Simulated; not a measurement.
# Ho2Ir6, PBE +U: a self-consistent calculation at fixed positions

Program: an electronic-structure code (development build), plane waves with its own PAW datasets. The cell is a known structure type with other elements put in, at an estimated volume. It was generated, and needn't be a real material.

## Input

Lengths are in Å, energies in eV and positions fractional. Keys for the starting density, mixing and convergence are left out.

```yaml
crystal:
  lattice:
    - [5.76518449, 0.0, 0.0]
    - [0.0, 4.72456371, 0.0]
    - [0.0, 0.0, 4.83910939]
  atoms:
    - { symbol: Ho, position: [0.0, 0.0, 0.655] }
    - { symbol: Ho, position: [0.5, 0.5, 0.345] }
    - { symbol: Ir, position: [0.25, 0.0, 0.155] }
    - { symbol: Ir, position: [0.75, 0.0, 0.155] }
    - { symbol: Ir, position: [0.75, 0.5, 0.845] }
    - { symbol: Ir, position: [0.25, 0.5, 0.845] }
    - { symbol: Ir, position: [0.0, 0.5, 0.345] }
    - { symbol: Ir, position: [0.5, 0.0, 0.655] }
kpoints:
  mp_grid: { grid: [3, 4, 4], shift: [0.0, 0.0, 0.0] }
magnetization:
  spin_polarized: true
scf:
  occupations: { method: fermi_dirac, width: 0.0383 }
hamiltonian:
  pseudopotentials: { kind: paw }
  xc: pbe
  hubbard:
    projectors: all-electron-ortho-atomic
    sites: [{ species: Ho, l: f, u_eff: 5.98 }]
basis:
  ecutwfc: 420
```

## Result

- Free energy: -94250.7290 eV per cell, -11781.3411 eV per atom (its zero depends on the PAW datasets)
- Energy extrapolated to zero smearing: -94250.7127 eV per cell
- Valence electrons: 144
- k-points at the start of the run: 18
- Spin: collinear
- Total spin moment of the cell: about 8.2 μB

Electrons near each atom are the smooth valence density's integral over a sphere (radii in Å: Ho 1.40, Ir 1.40). The spheres may overlap, only waves up to 11 Å⁻¹ are summed, and the values aren't ionic charges. The spin moments are the program's own, from other spheres that don't overlap.

| Atom | Electrons | Spin moment, μB |
|---|---|---|
| Ho 1 | 19.26 | 4.02 |
| Ho 2 | 19.26 | 4.02 |
| Ir 3 | 15.99 | -0.01 |
| Ir 4 | 15.99 | -0.01 |
| Ir 5 | 15.99 | -0.01 |
| Ir 6 | 15.99 | -0.01 |
| Ir 7 | 15.98 | -0.01 |
| Ir 8 | 15.98 | -0.01 |

Long-wave Fourier components of the smooth valence density, as its integral over the cell times exp(-iG·r), in electrons:

| h k l | d, Å | Re | Im |
|---|---|---|---|
| 0 0 1 | 4.839 | -4.04 | 0.00 |
| 1 0 1 | 3.707 | 0.00 | 5.83 |
| 1 0 -1 | 3.707 | 0.00 | -5.83 |
| 1 1 0 | 3.654 | 7.02 | 0.00 |
| 1 -1 0 | 3.654 | 7.02 | 0.00 |
| 0 1 1 | 3.381 | 0.00 | 5.73 |
| 0 1 -1 | 3.381 | 0.00 | -5.73 |
| 1 1 1 | 2.916 | -3.92 | 0.00 |
| 1 1 -1 | 2.916 | -3.92 | 0.00 |
| 1 -1 1 | 2.916 | -3.92 | 0.00 |
| 1 -1 -1 | 2.916 | -3.92 | 0.00 |
| 2 0 0 | 2.883 | 7.14 | 0.00 |
| 2 0 1 | 2.477 | -39.7 | 0.00 |
| 2 0 -1 | 2.477 | -39.7 | 0.00 |

This state isn't known to be the ground state. An open f shell has many self-consistent states, and a run often ends in a higher one.
